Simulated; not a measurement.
# Ca2I2Ga2, a composed functional: a self-consistent calculation at fixed positions

Program: an electronic-structure code (development build), plane waves with its own PAW datasets. The cell is a known structure type with other elements put in, at an estimated volume. It was generated, and needn't be a real material.

## Input

Lengths are in Å, energies in eV and positions fractional. Keys for the starting density, mixing and convergence are left out.

```yaml
crystal:
  lattice:
    - [4.598963, 0.0, 0.0]
    - [0.0, 4.598963, 0.0]
    - [0.0, 0.0, 7.867844]
  atoms:
    - { symbol: Ca, position: [0.25, 0.25, 0.1704] }
    - { symbol: Ca, position: [0.75, 0.75, 0.8296] }
    - { symbol: I, position: [0.25, 0.25, 0.6522] }
    - { symbol: I, position: [0.75, 0.75, 0.3478] }
    - { symbol: Ga, position: [0.75, 0.25, 0.0] }
    - { symbol: Ga, position: [0.25, 0.75, 0.0] }
kpoints:
  mp_grid: { grid: [2, 2, 1], shift: [0, 0, 0] }
magnetization:
  spin_polarized: false
scf:
  occupations: { method: fermi_dirac }
hamiltonian:
  pseudopotentials: { kind: paw }
  xc: { preset: r2scan0, exx: 0.069 }
basis:
  ecutwfc: 500
```

## Result

The hybrid ran on the mesh above. Its free energy and density were then corrected to a 4×4×3 mesh, by adding the change that an r2SCAN run showed between the two meshes.

- Free energy: -26280.5497 eV per cell, -4380.0916 eV per atom (its zero depends on the PAW datasets)
- Valence electrons: 80
- k-points at the start of the run: 3
- Spin: not polarised

Electrons near each atom are the smooth valence density's integral over a sphere (radii in Å: Ca 1.40, I 1.40, Ga 1.40). The spheres may overlap, only waves up to 11 Å⁻¹ are summed, and the values aren't ionic charges.

| Atom | Electrons |
|---|---|
| Ca 1 | 8.66 |
| Ca 2 | 8.66 |
| I 3 | 15.09 |
| I 4 | 15.09 |
| Ga 5 | 12.07 |
| Ga 6 | 12.07 |

Long-wave Fourier components of the smooth valence density, as its integral over the cell times exp(-iG·r), in electrons:

| h k l | d, Å | Re | Im |
|---|---|---|---|
| 0 0 1 | 7.868 | 15.0 | 0.00 |
| 0 1 1 | 3.970 | 8.37 | 0.00 |
| 0 1 -1 | 3.970 | -8.37 | 0.00 |
| 1 0 1 | 3.970 | 8.37 | 0.00 |
| 1 0 -1 | 3.970 | -8.37 | 0.00 |
| 0 0 2 | 3.934 | 5.59 | 0.00 |
| 1 1 0 | 3.252 | -14.7 | 0.00 |
| 1 -1 0 | 3.252 | 14.7 | 0.00 |
| 1 1 1 | 3.005 | 24.3 | 0.00 |
| 1 1 -1 | 3.005 | 24.3 | 0.00 |
| 1 -1 1 | 3.005 | -24.3 | 0.00 |
| 1 -1 -1 | 3.005 | -24.3 | 0.00 |
| 0 1 2 | 2.989 | -28.5 | 0.00 |
| 0 1 -2 | 2.989 | 28.5 | 0.00 |

This state isn't known to be the ground state.
